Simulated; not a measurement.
# CuO6H12, r2SCAN: a self-consistent calculation at fixed positions

Program: an electronic-structure code (development build), plane waves with its own PAW datasets. The system is an isolated atom, molecule or cluster in a periodic box.

## Input

Lengths are in Å, energies in eV and positions fractional. Keys for the starting density, mixing and convergence are left out.

```yaml
crystal:
  lattice:
    - [12.618135, 0.0, 0.0]
    - [0.0, 12.015117, 0.0]
    - [0.0, 0.0, 12.197244]
  atoms:
    - { symbol: Cu, position: [0.502780074, 0.500832488, 0.501652409], spin: 1 }
    - { symbol: O, position: [0.458064416, 0.589989446, 0.390129407] }
    - { symbol: H, position: [0.4174667, 0.56775734, 0.321662711] }
    - { symbol: H, position: [0.470675322, 0.670800486, 0.383694133] }
    - { symbol: O, position: [0.622292941, 0.474397458, 0.430023566] }
    - { symbol: H, position: [0.637134323, 0.415277123, 0.374989001] }
    - { symbol: H, position: [0.689066674, 0.516634185, 0.435105915] }
    - { symbol: O, position: [0.539825029, 0.415101613, 0.612321833] }
    - { symbol: H, position: [0.529525544, 0.326538516, 0.621568445] }
    - { symbol: H, position: [0.579643042, 0.432371761, 0.678337289] }
    - { symbol: O, position: [0.372560735, 0.521028, 0.569946075] }
    - { symbol: H, position: [0.310933326, 0.487458358, 0.564655242] }
    - { symbol: H, position: [0.359180963, 0.585864755, 0.624704337] }
    - { symbol: O, position: [0.436606559, 0.37909075, 0.432139318] }
    - { symbol: H, position: [0.471500352, 0.333393132, 0.380135476] }
    - { symbol: H, position: [0.366264186, 0.352796589, 0.439125709] }
    - { symbol: O, position: [0.554562143, 0.618808582, 0.565365385] }
    - { symbol: H, position: [0.628907756, 0.645994801, 0.557706126] }
    - { symbol: H, position: [0.52461359, 0.673461484, 0.619101584] }
kpoints:
  mp_grid: { grid: [1, 1, 1], shift: [0.0, 0.0, 0.0] }
magnetization:
  spin_polarized: true
scf:
  occupations: { method: fermi_dirac }
hamiltonian:
  pseudopotentials: { kind: paw }
  xc: r2scan
total_charge: 1
basis:
  ecutwfc: 500
```

## Result

- Free energy: -10223.5733 eV per cell, -538.0828 eV per atom (its zero depends on the PAW datasets)
- Energy extrapolated to zero smearing: -10223.5493 eV per cell
- Valence electrons: 66
- k-points at the start of the run: 1
- Spin: collinear, with every site's spin moment under 0.01 μB

Electrons near each atom are the smooth valence density's integral over a sphere (radii in Å: Cu 1.40, O 0.95, H 0.66). The spheres may overlap, only waves up to 11 Å⁻¹ are summed, and the values aren't ionic charges.

| Atom | Electrons |
|---|---|
| Cu 1 | 21.35 |
| O 2 | 6.02 |
| H 3 | 0.93 |
| H 4 | 0.99 |
| O 5 | 6.07 |
| H 6 | 0.98 |
| H 7 | 1.00 |
| O 8 | 6.01 |
| H 9 | 0.81 |
| H 10 | 1.04 |
| O 11 | 6.10 |
| H 12 | 1.32 |
| H 13 | 0.88 |
| O 14 | 6.11 |
| H 15 | 1.10 |
| H 16 | 1.10 |
| O 17 | 6.06 |
| H 18 | 0.98 |
| H 19 | 0.96 |

Long-wave Fourier components of the smooth valence density, as its integral over the cell times exp(-iG·r), in electrons:

| h k l | d, Å | Re | Im |
|---|---|---|---|
| 1 0 0 | 12.618 | -57.6 | -0.23 |
| 0 0 1 | 12.197 | -57.1 | 0.21 |
| 0 1 0 | 12.015 | -56.7 | 0.08 |
| 1 0 1 | 8.770 | 49.8 | -0.06 |
| 1 0 -1 | 8.770 | 50.2 | 0.40 |
| 1 1 0 | 8.701 | 49.2 | -0.05 |
| 1 -1 0 | 8.701 | 49.6 | 0.28 |
| 0 1 1 | 8.560 | 49.2 | -0.38 |
| 0 1 -1 | 8.560 | 49.9 | 0.12 |
| 1 1 1 | 7.084 | -43.7 | 0.43 |
| 1 1 -1 | 7.084 | -41.6 | -0.16 |
| 1 -1 1 | 7.084 | -44.6 | -0.07 |
| 1 -1 -1 | 7.084 | -43.3 | -0.46 |
| 2 0 0 | 6.309 | 38.4 | 0.03 |

This state isn't known to be the ground state.
